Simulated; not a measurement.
# N2Nb2Cr2, LDA +U with spin-orbit coupling: a self-consistent calculation at fixed positions

Program: an electronic-structure code (development build), plane waves with its own PAW datasets. The cell is strained, with displaced atoms. It was generated, and needn't be a real material.

## Input

Lengths are in Å, energies in eV and positions fractional. Keys for the starting density, mixing and convergence are left out.

```yaml
crystal:
  lattice:
    - [3.016525, 0.020599, -0.000323]
    - [0.020599, 3.027312, 0.013046]
    - [-0.000786, 0.031749, 7.237364]
  atoms:
    - { symbol: "N", position: [0.027951, 0.487867, 0.357219] }
    - { symbol: "N", position: [0.517486, 0.012533, 0.666873] }
    - { symbol: Nb, position: [0.018576, 0.523767, 0.668008], spin: 1, spin_axis: [0.47403, -0.33485, -0.81435] }
    - { symbol: Nb, position: [0.501036, 0.053064, 0.331791], spin: 1, spin_axis: [0.47403, -0.33485, -0.81435] }
    - { symbol: Cr, position: [0.046269, 0.477861, 0.096432], spin: 3, spin_axis: [0.47403, -0.33485, -0.81435] }
    - { symbol: Cr, position: [0.512098, 0.013055, 0.908006], spin: 3, spin_axis: [0.47403, -0.33485, -0.81435] }
kpoints:
  mp_grid: { grid: [6, 6, 3], shift: [0.5, 0.0, 0.0] }
magnetization:
  noncollinear: true
  spin_orbit: true
scf:
  occupations: { method: fermi_dirac }
hamiltonian:
  pseudopotentials: { kind: paw_fr }
  xc: lda
  hubbard:
    projectors: all-electron-ortho-atomic
    sites:
      - { species: Cr, l: d, u_eff: 1.78 }
      - { species: Nb, l: d, u_eff: 2.7 }
basis:
  ecutwfc: 420
```

## Result

- Free energy: -16275.1705 eV per cell, -2712.5284 eV per atom (its zero depends on the PAW datasets)
- Energy extrapolated to zero smearing: -16275.1281 eV per cell
- Valence electrons: 64
- k-points at the start of the run: 108
- Spin: spinor wavefunctions
- Total spin moment of the cell: about (0.0, 0.0, 0.0) μB

Electrons near each atom are the smooth valence density's integral over a sphere (radii in Å: N 1.02, Nb 1.40, Cr 1.40). The spheres may overlap, only waves up to 11 Å⁻¹ are summed, and the values aren't ionic charges. The spin moments are the program's own, under a smooth weight round each atom that overlaps its neighbours', so an atom can show some of a neighbour's spin and they needn't add up to the total.

| Atom | Electrons | Spin moment (x, y, z), μB |
|---|---|---|
| N 1 | 5.25 | 0.00, 0.00, -0.07 |
| N 2 | 5.28 | 0.00, 0.00, 0.12 |
| Nb 3 | 11.87 | 0.01, 0.00, -0.20 |
| Nb 4 | 11.96 | -0.01, 0.00, 0.21 |
| Cr 5 | 14.11 | 0.04, 0.00, -1.41 |
| Cr 6 | 14.36 | -0.04, 0.00, 1.37 |

Eigenvalues of the Hubbard occupation matrices (spin and orbital together):

- Nb 3 4d: 0.33 0.33 0.35 0.37 0.38 0.38 0.40 0.41 0.54 0.57
- Nb 4 4d: 0.31 0.34 0.34 0.36 0.38 0.39 0.40 0.42 0.54 0.56
- Cr 5 3d: 0.26 0.31 0.32 0.37 0.44 0.49 0.55 0.78 0.80 0.82
- Cr 6 3d: 0.27 0.31 0.33 0.41 0.43 0.53 0.56 0.75 0.76 0.82

Long-wave Fourier components of the smooth valence density, as the integral over the cell of the density times exp(-iG·r), in electrons:

| h k l | d, Å | Re | Im |
|---|---|---|---|
| 0 0 1 | 7.237 | 5.09 | 0.09 |
| 0 0 2 | 3.619 | -3.22 | 0.18 |
| 0 1 0 | 3.027 | -0.25 | -3.91 |
| 1 0 0 | 3.016 | -0.45 | -3.00 |
| 0 1 1 | 2.801 | -2.20 | 3.80 |
| 1 0 -1 | 2.784 | 1.11 | 3.06 |
| 0 1 -1 | 2.784 | 3.66 | -5.44 |
| 1 0 1 | 2.784 | -2.72 | -5.13 |
| 0 0 3 | 2.412 | 12.1 | -1.05 |
| 0 1 2 | 2.332 | 1.36 | 17.3 |
| 1 0 -2 | 2.317 | 2.67 | 16.9 |
| 1 0 2 | 2.317 | -2.10 | -17.5 |
| 0 1 -2 | 2.312 | -1.80 | -17.2 |
| 1 1 0 | 2.151 | -26.8 | 5.41 |

This state isn't known to be the ground state.
